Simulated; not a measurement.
# Sr3Se3, r2SCAN: a self-consistent calculation at fixed positions

Program: an electronic-structure code (development build), plane waves with its own PAW datasets. The cell is a slab in vacuum. It was generated, and needn't be a real material.

## Input

Lengths are in Å, energies in eV and positions fractional. Keys for the starting density, mixing and convergence are left out.

```yaml
crystal:
  lattice:
    - [4.493292, 0.0, 0.0]
    - [2.236909, -3.938901, 0.0]
    - [0.0, 0.0, 26.32494925]
  atoms:
    - { symbol: Sr, position: [0.283086, 0.261785, 0.39751075] }
    - { symbol: Sr, position: [0.565513, 0.610973, 0.53597685] }
    - { symbol: Sr, position: [0.905109, 0.90438, 0.67711239] }
    - { symbol: Se, position: [0.603509, 0.619087, 0.32288761] }
    - { symbol: Se, position: [0.925868, 0.851362, 0.46518464] }
    - { symbol: Se, position: [0.274087, 0.220617, 0.60299915] }
kpoints:
  mp_grid: { grid: [5, 5, 1], shift: [0.5, 0.5, 0.0] }
magnetization:
  spin_polarized: false
scf:
  occupations: { method: fermi_dirac, width: 0.1184 }
  lower_state_search: "off"
hamiltonian:
  pseudopotentials: { kind: paw }
  xc: r2scan
efield:
  axis: 3
  dipole_correction: true
basis:
  ecutwfc: 500
```

## Result

- Free energy: -27109.0356 eV per cell, -4518.1726 eV per atom (its zero depends on the PAW datasets)
- Energy extrapolated to zero smearing: -27108.9138 eV per cell
- Valence electrons: 78
- k-points at the start of the run: 13
- Spin: not polarised

Electrons near each atom are the smooth valence density's integral over a sphere (radii in Å: Sr 1.40, Se 1.40). The spheres may overlap, only waves up to 11 Å⁻¹ are summed, and the values aren't ionic charges.

| Atom | Electrons |
|---|---|
| Sr 1 | 7.98 |
| Sr 2 | 8.00 |
| Sr 3 | 7.92 |
| Se 4 | 14.75 |
| Se 5 | 15.12 |
| Se 6 | 15.08 |

Long-wave Fourier components of the smooth valence density, as its integral over the cell times exp(-iG·r), in electrons:

| h k l | d, Å | Re | Im |
|---|---|---|---|
| 0 0 1 | 26.325 | -57.1 | -3.07 |
| 0 0 2 | 13.162 | 14.3 | 1.46 |
| 0 0 3 | 8.775 | 13.1 | 3.55 |
| 0 0 4 | 6.581 | -10.8 | -4.91 |
| 0 0 5 | 5.265 | -4.18 | -2.30 |
| 0 0 6 | 4.388 | 8.30 | 13.8 |
| 0 1 0 | 3.939 | 0.50 | 7.57 |
| 1 0 0 | 3.907 | -2.44 | 0.62 |
| 1 1 0 | 3.899 | -9.33 | 1.48 |
| 0 1 1 | 3.896 | 7.57 | 7.28 |
| 0 1 -1 | 3.896 | -12.6 | -15.9 |
| 1 0 1 | 3.865 | 7.70 | 11.1 |
| 1 0 -1 | 3.865 | -9.66 | -7.23 |
| 1 1 1 | 3.857 | -2.69 | -9.08 |

This state isn't known to be the ground state.
